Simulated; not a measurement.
# Ce4Sn2Ge4, r2SCAN: a self-consistent calculation at fixed positions

Program: an electronic-structure code (development build), plane waves with its own PAW datasets. The cell is a known structure type with other elements put in, at an estimated volume. It was generated, and needn't be a real material.

## Input

Lengths are in Å, energies in eV and positions fractional. Keys for the starting density, mixing and convergence are left out.

```yaml
crystal:
  lattice:
    - [7.521815, 0.0, 0.0]
    - [0.0, 7.521815, 0.0]
    - [0.0, 0.0, 4.298386]
  atoms:
    - { symbol: Ce, position: [0.17813, 0.67813, 0.5] }
    - { symbol: Ce, position: [0.32187, 0.17813, 0.5] }
    - { symbol: Ce, position: [0.82187, 0.32187, 0.5] }
    - { symbol: Ce, position: [0.67813, 0.82187, 0.5] }
    - { symbol: Sn, position: [0.0, 0.0, 0.0] }
    - { symbol: Sn, position: [0.5, 0.5, 0.0] }
    - { symbol: Ge, position: [0.37847, 0.87847, 0.0] }
    - { symbol: Ge, position: [0.12153, 0.37847, 0.0] }
    - { symbol: Ge, position: [0.62153, 0.12153, 0.0] }
    - { symbol: Ge, position: [0.87847, 0.62153, 0.0] }
kpoints:
  mp_grid: { grid: [3, 3, 4], shift: [0.5, 0.5, 0.0] }
magnetization:
  spin_polarized: false
scf:
  occupations: { method: fermi_dirac }
  lower_state_search: standard
hamiltonian:
  pseudopotentials: { kind: paw }
  xc: r2scan
basis:
  ecutwfc: 500
```

## Result

- Free energy: -55654.9590 eV per cell, -5565.4959 eV per atom (its zero depends on the PAW datasets)
- Energy extrapolated to zero smearing: -55654.5935 eV per cell
- Valence electrons: 132
- k-points at the start of the run: 9
- Spin: not polarised

Electrons near each atom are the smooth valence density's integral over a sphere (radii in Å: Ce 1.40, Sn 1.40, Ge 1.40). The spheres may overlap, only waves up to 11 Å⁻¹ are summed, and the values aren't ionic charges.

| Atom | Electrons |
|---|---|
| Ce 1 | 9.33 |
| Ce 2 | 9.33 |
| Ce 3 | 9.33 |
| Ce 4 | 9.33 |
| Sn 5 | 12.28 |
| Sn 6 | 12.28 |
| Ge 7 | 13.10 |
| Ge 8 | 13.10 |
| Ge 9 | 13.10 |
| Ge 10 | 13.10 |

Long-wave Fourier components of the smooth valence density, as its integral over the cell times exp(-iG·r), in electrons:

| h k l | d, Å | Re | Im |
|---|---|---|---|
| 1 1 0 | 5.319 | -9.13 | 0.00 |
| 1 -1 0 | 5.319 | -9.13 | 0.00 |
| 0 0 1 | 4.298 | 38.0 | 0.00 |
| 0 2 0 | 3.761 | 5.76 | 0.00 |
| 2 0 0 | 3.761 | 5.76 | 0.00 |
| 1 2 0 | 3.364 | 13.4 | 0.00 |
| 1 -2 0 | 3.364 | -13.4 | 0.00 |
| 2 1 0 | 3.364 | -13.4 | 0.00 |
| 2 -1 0 | 3.364 | 13.4 | 0.00 |
| 1 1 1 | 3.343 | 0.46 | 0.00 |
| 1 1 -1 | 3.343 | 0.46 | 0.00 |
| 1 -1 1 | 3.343 | 0.46 | 0.00 |
| 1 -1 -1 | 3.343 | 0.46 | 0.00 |
| 0 2 1 | 2.830 | 27.0 | 0.00 |

This state isn't known to be the ground state.
